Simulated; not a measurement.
# B4O8H4, PBE: a self-consistent calculation at fixed positions

Program: an electronic-structure code (development build), plane waves with its own PAW datasets. The cell is a known structure type with other elements put in, then strained and with its atoms displaced. It was generated, and needn't be a real material.

## Input

Lengths are in Å, energies in eV and positions fractional. Keys for the starting density, mixing and convergence are left out.

```yaml
crystal:
  lattice:
    - [8.859093, -0.048864, -0.002537]
    - [-0.014839, 2.715428, -0.01529]
    - [-0.00117, -0.023229, 4.111652]
  atoms:
    - { symbol: B, position: [0.348864, 0.249017, 0.546114] }
    - { symbol: B, position: [0.144552, 0.747704, 0.057186] }
    - { symbol: B, position: [0.856859, 0.236306, 0.946991] }
    - { symbol: B, position: [0.652789, 0.751218, 0.451882] }
    - { symbol: O, position: [0.191897, 0.233163, 0.288769] }
    - { symbol: O, position: [0.300851, 0.751015, 0.797916] }
    - { symbol: O, position: [0.695577, 0.250992, 0.198741] }
    - { symbol: O, position: [0.805996, 0.75593, 0.694861] }
    - { symbol: O, position: [0.44202, 0.748228, 0.298354] }
    - { symbol: O, position: [0.05366, 0.255212, 0.806138] }
    - { symbol: O, position: [0.944837, 0.755559, 0.197664] }
    - { symbol: O, position: [0.556218, 0.256246, 0.695089] }
    - { symbol: H, position: [0.4235, 0.743164, 0.082801] }
    - { symbol: H, position: [0.077498, 0.248392, 0.584175] }
    - { symbol: H, position: [0.926317, 0.748752, 0.402371] }
    - { symbol: H, position: [0.576129, 0.253426, 0.905355] }
kpoints:
  mp_grid: { grid: [2, 7, 5], shift: [0.5, 0.5, 0.5] }
magnetization:
  spin_polarized: false
scf:
  occupations: { method: gaussian, width: 0.0695 }
  lower_state_search: "off"
hamiltonian:
  pseudopotentials: { kind: paw }
  xc: pbe
basis:
  ecutwfc: 420
```

## Result

- Free energy: -5221.3490 eV per cell, -326.3343 eV per atom (its zero depends on the PAW datasets)
- Energy extrapolated to zero smearing: -5221.3490 eV per cell
- Valence electrons: 64
- k-points at the start of the run: 35
- Spin: not polarised

Electrons near each atom are the smooth valence density's integral over a sphere (radii in Å: B 1.15, O 0.95, H 0.66). The spheres may overlap, only waves up to 11 Å⁻¹ are summed, and the values aren't ionic charges.

| Atom | Electrons |
|---|---|
| B 1 | 2.74 |
| B 2 | 2.92 |
| B 3 | 2.80 |
| B 4 | 2.82 |
| O 5 | 5.77 |
| O 6 | 5.73 |
| O 7 | 5.72 |
| O 8 | 5.75 |
| O 9 | 5.94 |
| O 10 | 5.94 |
| O 11 | 6.01 |
| O 12 | 5.96 |
| H 13 | 1.28 |
| H 14 | 1.17 |
| H 15 | 1.42 |
| H 16 | 1.34 |

Long-wave Fourier components of the smooth valence density, as its integral over the cell times exp(-iG·r), in electrons:

| h k l | d, Å | Re | Im |
|---|---|---|---|
| 1 0 0 | 8.859 | 0.56 | -0.03 |
| 2 0 0 | 4.429 | -0.60 | -0.12 |
| 0 0 1 | 4.112 | 0.28 | -0.29 |
| 1 0 -1 | 3.730 | 5.81 | -0.36 |
| 1 0 1 | 3.728 | 5.42 | -0.54 |
| 2 0 -1 | 3.014 | 0.43 | -0.20 |
| 2 0 1 | 3.012 | -0.08 | -0.35 |
| 3 0 0 | 2.953 | 0.12 | 0.08 |
| 0 1 0 | 2.715 | 0.45 | 0.05 |
| 1 -1 0 | 2.604 | 0.28 | -0.26 |
| 1 1 0 | 2.588 | 0.65 | -0.11 |
| 3 0 -1 | 2.399 | 4.55 | 0.09 |
| 3 0 1 | 2.398 | 2.96 | 0.12 |
| 2 -1 0 | 2.326 | 17.0 | 0.40 |

This state isn't known to be the ground state.
